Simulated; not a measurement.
# Mo2InO8Cs, PBE with spin-orbit coupling: a self-consistent calculation at fixed positions

Program: an electronic-structure code (development build), plane waves with its own PAW datasets. The cell is a known structure type with other elements put in, at an estimated volume. It was generated, and needn't be a real material.

## Input

Lengths are in Å, energies in eV and positions fractional. Keys for the starting density, mixing and convergence are left out.

```yaml
crystal:
  lattice:
    - [5.774096, 0.0, 0.0]
    - [-2.887048, 5.000514, 0.0]
    - [0.0, 0.0, 7.566776]
  atoms:
    - { symbol: Mo, position: [0.3333, 0.6667, 0.24013] }
    - { symbol: Mo, position: [0.6667, 0.3333, 0.75987] }
    - { symbol: In, position: [0.0, 0.0, 0.0] }
    - { symbol: O, position: [0.3333, 0.6667, 0.4935] }
    - { symbol: O, position: [0.6667, 0.3333, 0.5065] }
    - { symbol: Cs, position: [0.0, 0.0, 0.5] }
    - { symbol: O, position: [0.151, 0.302, 0.1738] }
    - { symbol: O, position: [0.698, 0.849, 0.1738] }
    - { symbol: O, position: [0.151, 0.849, 0.1738] }
    - { symbol: O, position: [0.302, 0.151, 0.8262] }
    - { symbol: O, position: [0.849, 0.698, 0.8262] }
    - { symbol: O, position: [0.849, 0.151, 0.8262] }
kpoints:
  mp_grid: { grid: [4, 4, 3], shift: [0.0, 0.0, 0.5] }
magnetization:
  noncollinear: true
  spin_orbit: true
scf:
  occupations: { method: fermi_dirac, width: 0.1022 }
hamiltonian:
  pseudopotentials: { kind: paw_fr }
  xc: pbe
basis:
  ecutwfc: 420
```

## Result

- Free energy: -25728.8846 eV per cell, -2144.0737 eV per atom (its zero depends on the PAW datasets)
- Energy extrapolated to zero smearing: -25728.8846 eV per cell
- Valence electrons: 98
- k-points at the start of the run: 17
- Spin: spinor wavefunctions, with every site's spin moment under 0.01 μB

Electrons near each atom are the smooth valence density's integral over a sphere (radii in Å: Mo 1.40, In 1.40, O 0.95, Cs 1.40). The spheres may overlap, only waves up to 11 Å⁻¹ are summed, and the values aren't ionic charges.

| Atom | Electrons |
|---|---|
| Mo 1 | 13.19 |
| Mo 2 | 13.19 |
| In 3 | 12.31 |
| O 4 | 5.49 |
| O 5 | 5.49 |
| Cs 6 | 6.75 |
| O 7 | 5.70 |
| O 8 | 5.70 |
| O 9 | 5.70 |
| O 10 | 5.70 |
| O 11 | 5.70 |
| O 12 | 5.70 |

Long-wave Fourier components of the smooth valence density, as its integral over the cell times exp(-iG·r), in electrons:

| h k l | d, Å | Re | Im |
|---|---|---|---|
| 0 0 1 | 7.567 | 9.99 | 0.00 |
| 0 1 0 | 5.000 | 9.17 | 0.00 |
| 1 0 0 | 5.000 | 9.17 | 0.00 |
| 1 -1 0 | 5.000 | 9.16 | 0.00 |
| 0 1 1 | 4.172 | 36.4 | 0.00 |
| 0 1 -1 | 4.172 | -10.3 | 0.00 |
| 1 0 1 | 4.172 | -10.3 | 0.00 |
| 1 0 -1 | 4.172 | 36.4 | 0.00 |
| 1 -1 1 | 4.172 | 36.4 | 0.00 |
| 1 -1 -1 | 4.172 | -10.3 | 0.00 |
| 0 0 2 | 3.783 | -12.2 | 0.00 |
| 0 1 2 | 3.017 | 15.2 | 0.00 |
| 0 1 -2 | 3.017 | 3.30 | 0.00 |
| 1 0 2 | 3.017 | 3.30 | 0.00 |

This state isn't known to be the ground state.
